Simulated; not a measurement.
# Pr2Al2Sn2, PBE: a self-consistent calculation at fixed positions

Program: an electronic-structure code (development build), plane waves with its own PAW datasets. The cell is a known structure type with other elements put in, then strained and with its atoms displaced. It was generated, and needn't be a real material.

## Input

Lengths are in Å, energies in eV and positions fractional. Keys for the starting density, mixing and convergence are left out.

```yaml
crystal:
  lattice:
    - [0.000785, 4.42897, -0.001103]
    - [4.447235, 0.000785, 0.000624]
    - [2.222936, 2.216776, -7.648697]
  atoms:
    - { symbol: Pr, position: [0.623287, 0.55937, 0.810778] }
    - { symbol: Pr, position: [0.302407, 0.813092, 0.365943] }
    - { symbol: Al, position: [0.186795, 0.172421, 0.663958] }
    - { symbol: Al, position: [0.912292, 0.378508, 0.157928] }
    - { symbol: Sn, position: [0.030246, 0.024996, 0.978265] }
    - { symbol: Sn, position: [0.714503, 0.225272, 0.521029] }
kpoints:
  mp_grid: { grid: [4, 4, 3], shift: [0.0, 0.0, 0.0] }
magnetization:
  spin_polarized: false
scf:
  occupations: { method: fermi_dirac }
  lower_state_search: "off"
hamiltonian:
  pseudopotentials: { kind: paw }
  xc: pbe
basis:
  ecutwfc: 420
```

## Result

- Free energy: -26992.9685 eV per cell, -4498.8281 eV per atom (its zero depends on the PAW datasets)
- Energy extrapolated to zero smearing: -26992.4872 eV per cell
- Valence electrons: 60
- k-points at the start of the run: 26
- Spin: not polarised

Electrons near each atom are the smooth valence density's integral over a sphere (radii in Å: Pr 1.40, Al 1.40, Sn 1.40). The spheres may overlap, only waves up to 11 Å⁻¹ are summed, and the values aren't ionic charges.

| Atom | Electrons |
|---|---|
| Pr 1 | 10.44 |
| Pr 2 | 10.38 |
| Al 3 | 2.56 |
| Al 4 | 2.11 |
| Sn 5 | 12.56 |
| Sn 6 | 12.62 |

Long-wave Fourier components of the smooth valence density, as its integral over the cell times exp(-iG·r), in electrons:

| h k l | d, Å | Re | Im |
|---|---|---|---|
| 0 0 1 | 7.649 | -3.22 | 5.53 |
| 0 1 0 | 4.271 | 7.07 | -3.54 |
| 0 1 1 | 4.270 | 7.48 | -1.78 |
| 1 0 1 | 4.255 | 1.80 | -6.53 |
| 1 0 0 | 4.254 | 1.04 | 5.58 |
| 0 0 2 | 3.824 | 11.8 | 10.6 |
| 0 1 -1 | 3.352 | -0.67 | 9.56 |
| 0 1 2 | 3.351 | 3.49 | -11.1 |
| 1 0 2 | 3.345 | 15.0 | 1.27 |
| 1 0 -1 | 3.343 | 19.2 | -1.97 |
| 1 1 1 | 3.139 | 0.17 | -4.61 |
| 1 -1 0 | 3.138 | -0.40 | -3.52 |
| 1 1 2 | 2.904 | 20.1 | 10.2 |
| 1 1 0 | 2.904 | 20.6 | -8.79 |

This state isn't known to be the ground state.
